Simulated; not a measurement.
# TlSe2Ni2, r2SCAN with spin-orbit coupling: a self-consistent calculation at fixed positions

Program: an electronic-structure code (development build), plane waves with its own PAW datasets. The cell is a known structure type with other elements put in, then strained and with its atoms displaced. It was generated, and needn't be a real material.

## Input

Lengths are in Å, energies in eV and positions fractional. Keys for the starting density, mixing and convergence are left out.

```yaml
crystal:
  lattice:
    - [5.9e-05, 3.872893, -1.0e-05]
    - [3.872934, 5.9e-05, 6.3e-05]
    - [1.936387, 1.936494, -6.792896]
  atoms:
    - { symbol: Tl, position: [0.979178, 0.963194, 0.017995] }
    - { symbol: Se, position: [0.375852, 0.351497, 0.289826] }
    - { symbol: Se, position: [0.663549, 0.670311, 0.701928] }
    - { symbol: Ni, position: [0.757808, 0.219737, 0.50197] }
    - { symbol: Ni, position: [0.255177, 0.718126, 0.491141] }
kpoints:
  mp_grid: { grid: [5, 5, 3], shift: [0.5, 0.5, 0.0] }
magnetization:
  noncollinear: true
  spin_orbit: true
scf:
  occupations: { method: fermi_dirac }
hamiltonian:
  pseudopotentials: { kind: paw_fr }
  xc: r2scan
basis:
  ecutwfc: 500
```

## Result

- Free energy: -34064.0832 eV per cell, -6812.8166 eV per atom (its zero depends on the PAW datasets)
- Energy extrapolated to zero smearing: -34063.9878 eV per cell
- Valence electrons: 81
- k-points at the start of the run: 38
- Spin: spinor wavefunctions, with every site's spin moment under 0.01 μB

Electrons near each atom are the smooth valence density's integral over a sphere (radii in Å: Tl 1.40, Se 1.40, Ni 1.38). The spheres may overlap, only waves up to 11 Å⁻¹ are summed, and the values aren't ionic charges.

| Atom | Electrons |
|---|---|
| Tl 1 | 11.18 |
| Se 2 | 15.20 |
| Se 3 | 15.21 |
| Ni 4 | 17.80 |
| Ni 5 | 17.75 |

Long-wave Fourier components of the smooth valence density, as the integral over the cell of the density times exp(-iG·r), in electrons:

| h k l | d, Å | Re | Im |
|---|---|---|---|
| 0 0 1 | 6.793 | -30.6 | -2.20 |
| 0 1 0 | 3.725 | -5.18 | 2.78 |
| 1 0 1 | 3.724 | -7.22 | 1.58 |
| 0 1 1 | 3.724 | -6.81 | 1.92 |
| 1 0 0 | 3.724 | -6.50 | 2.95 |
| 0 0 2 | 3.397 | 16.3 | -1.54 |
| 0 1 -1 | 2.943 | 26.0 | 0.19 |
| 1 0 2 | 2.943 | 28.9 | -2.08 |
| 1 0 -1 | 2.943 | 26.9 | -1.38 |
| 0 1 2 | 2.943 | 24.2 | -0.76 |
| 1 1 1 | 2.739 | 0.60 | -6.45 |
| 1 -1 0 | 2.739 | 1.25 | 4.35 |
| 1 1 0 | 2.540 | 23.7 | 7.09 |
| 1 1 2 | 2.540 | 25.9 | 6.27 |

A later search on this cell and these settings reached a state 9.3 meV per atom lower, so the state above isn't the ground state.
